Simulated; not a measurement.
# LaAs, a composed functional: a self-consistent calculation at fixed positions

Program: an electronic-structure code (development build), plane waves with its own PAW datasets. The cell is a crystal's, with a point defect. It was generated, and needn't be a real material.

## Input

Lengths are in Å, energies in eV and positions fractional. Keys for the starting density, mixing and convergence are left out.

```yaml
crystal:
  lattice:
    - [-0.008987, 3.096084, 3.108016]
    - [3.061906, 0.026512, 3.072516]
    - [3.072865, 3.071544, 0.015553]
  atoms:
    - { symbol: La, position: [0.983454, 0.952535, 0.09006] }
    - { symbol: As, position: [0.551726, 0.469937, 0.558536] }
kpoints:
  mp_grid: { grid: [5, 5, 5], shift: [0.5, 0.5, 0.5] }
magnetization:
  spin_polarized: false
scf:
  occupations: { method: fermi_dirac }
  lower_state_search: "off"
hamiltonian:
  pseudopotentials: { kind: paw }
  xc: { exchange: r2scan, correlation: pbesol }
basis:
  ecutwfc: 500
```

## Result

- Free energy: -11148.8004 eV per cell, -5574.4002 eV per atom (its zero depends on the PAW datasets)
- Energy extrapolated to zero smearing: -11148.8002 eV per cell
- Valence electrons: 26
- k-points at the start of the run: 63
- Spin: not polarised

Electrons near each atom are the smooth valence density's integral over a sphere (radii in Å: La 1.40, As 1.40). The spheres may overlap, only waves up to 11 Å⁻¹ are summed, and the values aren't ionic charges.

| Atom | Electrons |
|---|---|
| La 1 | 8.16 |
| As 2 | 14.30 |

Long-wave Fourier components of the smooth valence density, as its integral over the cell times exp(-iG·r), in electrons:

| h k l | d, Å | Re | Im |
|---|---|---|---|
| 1 0 0 | 3.577 | -5.61 | 4.18 |
| 1 1 1 | 3.563 | -4.83 | 4.64 |
| 0 0 1 | 3.539 | -6.22 | 1.32 |
| 0 1 0 | 3.523 | -6.20 | -0.62 |
| 1 1 0 | 3.082 | 14.1 | 0.17 |
| 0 1 1 | 3.072 | 14.2 | -2.93 |
| 1 0 1 | 3.070 | 11.6 | -8.46 |
| 2 1 1 | 2.193 | 7.19 | -5.84 |
| 1 0 -1 | 2.183 | 9.22 | 1.52 |
| 1 1 2 | 2.172 | 6.36 | -7.15 |
| 1 -1 0 | 2.171 | 8.55 | -4.14 |
| 1 2 1 | 2.169 | 9.16 | -2.12 |
| 0 1 -1 | 2.157 | 7.68 | 5.43 |
| 2 1 0 | 1.869 | -4.90 | 3.46 |

This state isn't known to be the ground state.
